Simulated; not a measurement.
# Sn2As4Zn2, PBE: a self-consistent calculation at fixed positions

Program: an electronic-structure code (development build), plane waves with its own PAW datasets. The cell is strained, with displaced atoms. It was generated, and needn't be a real material.

## Input

Lengths are in Å, energies in eV and positions fractional. Keys for the starting density, mixing and convergence are left out.

```yaml
crystal:
  lattice:
    - [-0.141158, 5.928886, 0.047324]
    - [5.833523, -0.141158, -0.016906]
    - [2.863089, 2.84654, -5.828481]
  atoms:
    - { symbol: Sn, position: [0.510652, 0.512703, 0.997155] }
    - { symbol: Sn, position: [0.230346, 0.722826, 0.512668] }
    - { symbol: As, position: [0.37319, 0.363827, 0.747133] }
    - { symbol: As, position: [0.619361, 0.141402, 0.26012] }
    - { symbol: As, position: [0.859598, 0.892583, 0.75448] }
    - { symbol: As, position: [0.12042, 0.618851, 0.240939] }
    - { symbol: Zn, position: [0.003697, 0.990632, 0.006431] }
    - { symbol: Zn, position: [0.746372, 0.230468, 0.505167] }
kpoints:
  mp_grid: { grid: [4, 4, 3], shift: [0.0, 0.0, 0.0] }
magnetization:
  spin_polarized: false
scf:
  occupations: { method: fermi_dirac }
  lower_state_search: "off"
hamiltonian:
  pseudopotentials: { kind: paw }
  xc: pbe
basis:
  ecutwfc: 420
```

## Result

- Free energy: -38111.8480 eV per cell, -4763.9810 eV per atom (its zero depends on the PAW datasets)
- Energy extrapolated to zero smearing: -38111.8421 eV per cell
- Valence electrons: 112
- k-points at the start of the run: 26
- Spin: not polarised

Electrons near each atom are the smooth valence density's integral over a sphere (radii in Å: Sn 1.40, As 1.40, Zn 1.40). The spheres may overlap, only waves up to 11 Å⁻¹ are summed, and the values aren't ionic charges.

| Atom | Electrons |
|---|---|
| Sn 1 | 12.45 |
| Sn 2 | 12.33 |
| As 3 | 14.18 |
| As 4 | 14.15 |
| As 5 | 14.24 |
| As 6 | 14.22 |
| Zn 7 | 11.26 |
| Zn 8 | 11.40 |

Long-wave Fourier components of the smooth valence density, as its integral over the cell times exp(-iG·r), in electrons:

| h k l | d, Å | Re | Im |
|---|---|---|---|
| 0 0 1 | 5.843 | 0.08 | 1.06 |
| 1 0 0 | 5.317 | -0.58 | 0.41 |
| 1 0 1 | 5.250 | -0.70 | -0.67 |
| 0 1 1 | 5.227 | -0.92 | 4.53 |
| 0 1 0 | 5.205 | -1.15 | -0.69 |
| 1 -1 0 | 4.258 | -0.13 | 1.02 |
| 1 1 1 | 4.058 | 0.09 | -5.31 |
| 1 -1 -1 | 3.466 | 39.4 | -44.2 |
| 1 -1 1 | 3.416 | 32.9 | 40.4 |
| 1 1 0 | 3.345 | 34.2 | 45.9 |
| 1 1 2 | 3.322 | 35.6 | -42.0 |
| 1 0 -1 | 3.279 | 0.83 | 0.71 |
| 0 1 2 | 3.247 | 1.56 | 4.84 |
| 1 0 2 | 3.231 | -1.58 | -2.18 |

This state isn't known to be the ground state.
